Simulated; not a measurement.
# CeIr2Si2, r2SCAN: a self-consistent calculation at fixed positions

Program: an electronic-structure code (development build), plane waves with its own PAW datasets. The cell is a slab in vacuum. It was generated, and needn't be a real material.

## Input

Lengths are in Å, energies in eV and positions fractional. Keys for the starting density, mixing and convergence are left out.

```yaml
crystal:
  lattice:
    - [4.161996, 0.0, 0.0]
    - [0.158894, 4.098777, 0.0]
    - [0.0, 0.0, 21.01428572]
  atoms:
    - { symbol: Ce, position: [0.826261, 0.167784, 0.45763165] }
    - { symbol: Ir, position: [0.801652, 0.66215, 0.59551326] }
    - { symbol: Ir, position: [0.314482, 0.166982, 0.58170184] }
    - { symbol: Si, position: [0.332887, 0.698565, 0.52544405] }
    - { symbol: Si, position: [0.343559, 0.674449, 0.40448674] }
kpoints:
  mp_grid: { grid: [4, 5, 1], shift: [0.5, 0.0, 0.0] }
magnetization:
  spin_polarized: false
scf:
  occupations: { method: fermi_dirac }
  lower_state_search: standard
hamiltonian:
  pseudopotentials: { kind: paw }
  xc: r2scan
efield:
  axis: 3
  dipole_correction: true
basis:
  ecutwfc: 500
```

## Result

- Free energy: -31763.8713 eV per cell, -6352.7743 eV per atom (its zero depends on the PAW datasets)
- Energy extrapolated to zero smearing: -31763.7692 eV per cell
- Valence electrons: 54
- k-points at the start of the run: 10
- Spin: not polarised

Electrons near each atom are the smooth valence density's integral over a sphere (radii in Å: Ce 1.40, Ir 1.40, Si 1.40). The spheres may overlap, only waves up to 11 Å⁻¹ are summed, and the values aren't ionic charges.

| Atom | Electrons |
|---|---|
| Ce 1 | 9.20 |
| Ir 2 | 15.72 |
| Ir 3 | 15.93 |
| Si 4 | 3.83 |
| Si 5 | 3.10 |

Long-wave Fourier components of the smooth valence density, as its integral over the cell times exp(-iG·r), in electrons:

| h k l | d, Å | Re | Im |
|---|---|---|---|
| 0 0 1 | 21.014 | -46.9 | 13.1 |
| 0 0 2 | 10.507 | 28.4 | -21.2 |
| 0 0 3 | 7.005 | -5.95 | 21.6 |
| 0 0 4 | 5.254 | -12.6 | -14.5 |
| 0 0 5 | 4.203 | 22.4 | 3.27 |
| 1 0 0 | 4.159 | 0.00 | 2.95 |
| 0 1 0 | 4.099 | 1.51 | -2.38 |
| 1 0 1 | 4.080 | -0.25 | -2.95 |
| 1 0 -1 | 4.080 | 0.14 | -1.94 |
| 0 1 1 | 4.023 | -3.32 | 1.92 |
| 0 1 -1 | 4.023 | -0.42 | 3.99 |
| 1 0 2 | 3.867 | -0.47 | 2.49 |
| 1 0 -2 | 3.867 | 0.86 | -0.08 |
| 0 1 2 | 3.818 | 5.00 | -2.54 |

This state isn't known to be the ground state.
